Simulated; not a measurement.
# Ni4Ce2, a composed functional: a self-consistent calculation at fixed positions

Program: an electronic-structure code (development build), plane waves with its own PAW datasets. The cell is a known structure type with other elements put in, at an estimated volume. It was generated, and needn't be a real material.

## Input

Lengths are in Å, energies in eV and positions fractional. Keys for the starting density, mixing and convergence are left out.

```yaml
crystal:
  lattice:
    - [-2.195506, 3.529898, 3.779074]
    - [4.391011, 0.0, 0.0]
    - [2.195506, 3.529898, -3.779074]
  atoms:
    - { symbol: Ni, position: [0.216, 0.165, 0.886] }
    - { symbol: Ni, position: [0.614, 0.165, 0.284] }
    - { symbol: Ni, position: [0.784, 0.835, 0.114] }
    - { symbol: Ni, position: [0.386, 0.835, 0.716] }
    - { symbol: Ce, position: [0.788, 0.538, 0.712] }
    - { symbol: Ce, position: [0.212, 0.462, 0.288] }
kpoints:
  mp_grid: { grid: [4, 5, 4], shift: [0.5, 0.0, 0.5] }
magnetization:
  spin_polarized: false
scf:
  occupations: { method: gaussian, width: 0.0501 }
  lower_state_search: "off"
hamiltonian:
  pseudopotentials: { kind: paw }
  xc:
    exchange: { pbe: { weight: 1.0, kappa: 0.458, mu: 0.2193 } }
    correlation: pbe
basis:
  ecutwfc: 420
```

## Result

- Free energy: -36456.6201 eV per cell, -6076.1033 eV per atom (its zero depends on the PAW datasets)
- Energy extrapolated to zero smearing: -36456.6123 eV per cell
- Valence electrons: 96
- k-points at the start of the run: 26
- Spin: not polarised

Electrons near each atom are the smooth valence density's integral over a sphere (radii in Å: Ni 1.38, Ce 1.40). The spheres may overlap, only waves up to 11 Å⁻¹ are summed, and the values aren't ionic charges.

| Atom | Electrons |
|---|---|
| Ni 1 | 17.49 |
| Ni 2 | 17.49 |
| Ni 3 | 17.49 |
| Ni 4 | 17.49 |
| Ce 5 | 9.35 |
| Ce 6 | 9.35 |

Long-wave Fourier components of the smooth valence density, as its integral over the cell times exp(-iG·r), in electrons:

| h k l | d, Å | Re | Im |
|---|---|---|---|
| 0 0 1 | 5.159 | 13.7 | 0.00 |
| 1 0 0 | 5.159 | -13.7 | 0.00 |
| 1 -1 -1 | 3.797 | 18.2 | 0.00 |
| 0 1 0 | 3.797 | 18.2 | 0.00 |
| 1 0 -1 | 3.779 | -17.6 | 0.00 |
| 1 0 1 | 3.530 | 35.4 | 0.00 |
| 1 -1 -2 | 2.654 | 17.3 | 0.00 |
| 2 -1 -1 | 2.654 | -17.3 | 0.00 |
| 0 1 -1 | 2.654 | 17.3 | 0.00 |
| 1 1 0 | 2.654 | -17.3 | 0.00 |
| 1 1 1 | 2.585 | 27.1 | 0.00 |
| 1 -1 1 | 2.585 | 27.1 | 0.00 |
| 0 1 2 | 2.585 | 27.1 | 0.00 |
| 2 -1 0 | 2.585 | 27.1 | 0.00 |

This state isn't known to be the ground state.
